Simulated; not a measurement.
# CdO6N3Lu, r2SCAN: a self-consistent calculation at fixed positions

Program: an electronic-structure code (development build), plane waves with its own PAW datasets. The cell is a known structure type with other elements put in, at an estimated volume. It was generated, and needn't be a real material.

## Input

Lengths are in Å, energies in eV and positions fractional. Keys for the starting density, mixing and convergence are left out.

```yaml
crystal:
  lattice:
    - [3.769714, 2.176442, 3.043379]
    - [-3.769714, 2.176442, 3.043379]
    - [0.0, -4.352894, 3.043379]
  atoms:
    - { symbol: Cd, position: [0.0913, 0.0912, 0.0913] }
    - { symbol: O, position: [0.2946, 0.1792, 0.6661] }
    - { symbol: O, position: [0.6661, 0.2946, 0.1792] }
    - { symbol: O, position: [0.1792, 0.6661, 0.2946] }
    - { symbol: O, position: [0.9009, 0.2041, 0.7016] }
    - { symbol: O, position: [0.7016, 0.9009, 0.2041] }
    - { symbol: O, position: [0.2041, 0.7016, 0.9009] }
    - { symbol: "N", position: [0.0827, 0.1282, 0.5816] }
    - { symbol: "N", position: [0.5816, 0.0827, 0.1282] }
    - { symbol: "N", position: [0.1282, 0.5816, 0.0827] }
    - { symbol: Lu, position: [0.6251, 0.625, 0.6251] }
kpoints:
  mp_grid: { grid: [4, 4, 4], shift: [0.0, 0.0, 0.0] }
magnetization:
  spin_polarized: false
scf:
  occupations: { method: fermi_dirac }
  lower_state_search: "off"
hamiltonian:
  pseudopotentials: { kind: paw }
  xc: r2scan
basis:
  ecutwfc: 500
```

## Result

- Free energy: -27565.4348 eV per cell, -2505.9486 eV per atom (its zero depends on the PAW datasets)
- Energy extrapolated to zero smearing: -27565.3758 eV per cell
- Valence electrons: 96
- k-points at the start of the run: 36
- Spin: not polarised

Electrons near each atom are the smooth valence density's integral over a sphere (radii in Å: Cd 1.40, O 0.95, N 1.02, Lu 1.40). The spheres may overlap, only waves up to 11 Å⁻¹ are summed, and the values aren't ionic charges.

| Atom | Electrons |
|---|---|
| Cd 1 | 18.55 |
| O 2 | 6.01 |
| O 3 | 6.01 |
| O 4 | 6.01 |
| O 5 | 6.06 |
| O 6 | 6.06 |
| O 7 | 6.06 |
| N 8 | 6.22 |
| N 9 | 6.22 |
| N 10 | 6.22 |
| Lu 11 | 22.35 |

Long-wave Fourier components of the smooth valence density, as its integral over the cell times exp(-iG·r), in electrons:

| h k l | d, Å | Re | Im |
|---|---|---|---|
| 0 0 1 | 5.311 | 4.80 | 0.20 |
| 1 0 0 | 5.311 | 4.80 | 0.20 |
| 0 1 0 | 5.311 | 4.80 | 0.20 |
| 1 -1 0 | 3.770 | 20.8 | 4.95 |
| 0 1 -1 | 3.770 | 20.8 | 4.99 |
| 1 0 -1 | 3.770 | 20.8 | -4.97 |
| 1 0 1 | 3.741 | 11.0 | -22.6 |
| 0 1 1 | 3.741 | 11.0 | -22.6 |
| 1 1 0 | 3.741 | 11.0 | -22.6 |
| 1 -1 1 | 3.074 | -13.0 | 14.4 |
| 1 -1 -1 | 3.074 | -13.0 | -14.4 |
| 1 1 -1 | 3.074 | -13.0 | 14.4 |
| 1 1 1 | 3.043 | 25.0 | 9.90 |
| 0 0 2 | 2.655 | -5.27 | -39.7 |

This state isn't known to be the ground state.
